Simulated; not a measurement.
# NiO2H2Cl2, PBEsol +U: a self-consistent calculation at fixed positions

Program: an electronic-structure code (development build), plane waves with its own PAW datasets. The cell is a stack of two films. It was generated, and needn't be a real material.

## Input

Lengths are in Å, energies in eV and positions fractional. Keys for the starting density, mixing and convergence are left out.

```yaml
crystal:
  lattice:
    - [3.051608, 0.039789, 0.002842]
    - [0.675148, 2.872412, -0.009485]
    - [0.010029, -0.037672, 10.649127]
  atoms:
    - { symbol: Ni, position: [0.91114, 0.047131, 0.057509] }
    - { symbol: O, position: [0.719954, 0.22378, 0.25709] }
    - { symbol: O, position: [0.232414, 0.73578, 0.749556] }
    - { symbol: H, position: [0.732815, 0.726888, 0.896172] }
    - { symbol: H, position: [0.225908, 0.223795, 0.90887] }
    - { symbol: Cl, position: [0.75841, 0.205799, 0.620062] }
    - { symbol: Cl, position: [0.235596, 0.704289, 0.363151] }
kpoints:
  mp_grid: { grid: [6, 6, 2], shift: [0.5, 0.0, 0.5] }
magnetization:
  spin_polarized: false
scf:
  occupations: { method: fermi_dirac }
hamiltonian:
  pseudopotentials: { kind: paw }
  xc: pbesol
  hubbard:
    projectors: all-electron-ortho-atomic
    sites: [{ species: Ni, l: d, u_eff: 5.88 }]
basis:
  ecutwfc: 420
```

## Result

- Free energy: -9063.3650 eV per cell, -1294.7664 eV per atom (its zero depends on the PAW datasets)
- Energy extrapolated to zero smearing: -9063.2565 eV per cell
- Valence electrons: 46
- k-points at the start of the run: 36
- Spin: not polarised

Electrons near each atom are the smooth valence density's integral over a sphere (radii in Å: Ni 1.38, O 0.95, H 0.66, Cl 1.28). The spheres may overlap, only waves up to 11 Å⁻¹ are summed, and the values aren't ionic charges.

| Atom | Electrons |
|---|---|
| Ni 1 | 17.09 |
| O 2 | 5.27 |
| O 3 | 5.18 |
| H 4 | 0.40 |
| H 5 | 0.42 |
| Cl 6 | 5.86 |
| Cl 7 | 5.91 |

Eigenvalues of the Hubbard occupation matrices (for one spin):

- Ni 1 3d: 0.77 0.86 0.94 0.96 0.97

Long-wave Fourier components of the smooth valence density, as its integral over the cell times exp(-iG·r), in electrons:

| h k l | d, Å | Re | Im |
|---|---|---|---|
| 0 0 1 | 10.649 | 8.55 | -5.56 |
| 0 0 2 | 5.324 | 1.47 | -8.83 |
| 0 0 3 | 3.550 | 13.3 | -10.7 |
| 1 0 0 | 2.962 | 11.7 | 7.13 |
| 0 1 0 | 2.863 | 13.0 | -3.89 |
| 1 0 1 | 2.856 | 16.5 | 3.32 |
| 1 0 -1 | 2.851 | 4.14 | 8.96 |
| 0 1 -1 | 2.770 | 16.9 | 1.01 |
| 0 1 1 | 2.760 | 6.36 | -7.44 |
| 0 0 4 | 2.662 | 3.46 | -13.9 |
| 1 0 2 | 2.592 | 17.7 | -1.42 |
| 1 0 -2 | 2.584 | -0.94 | 12.5 |
| 0 1 -2 | 2.529 | 15.7 | 5.81 |
| 0 1 2 | 2.514 | 1.96 | -12.4 |

This state isn't known to be the ground state.
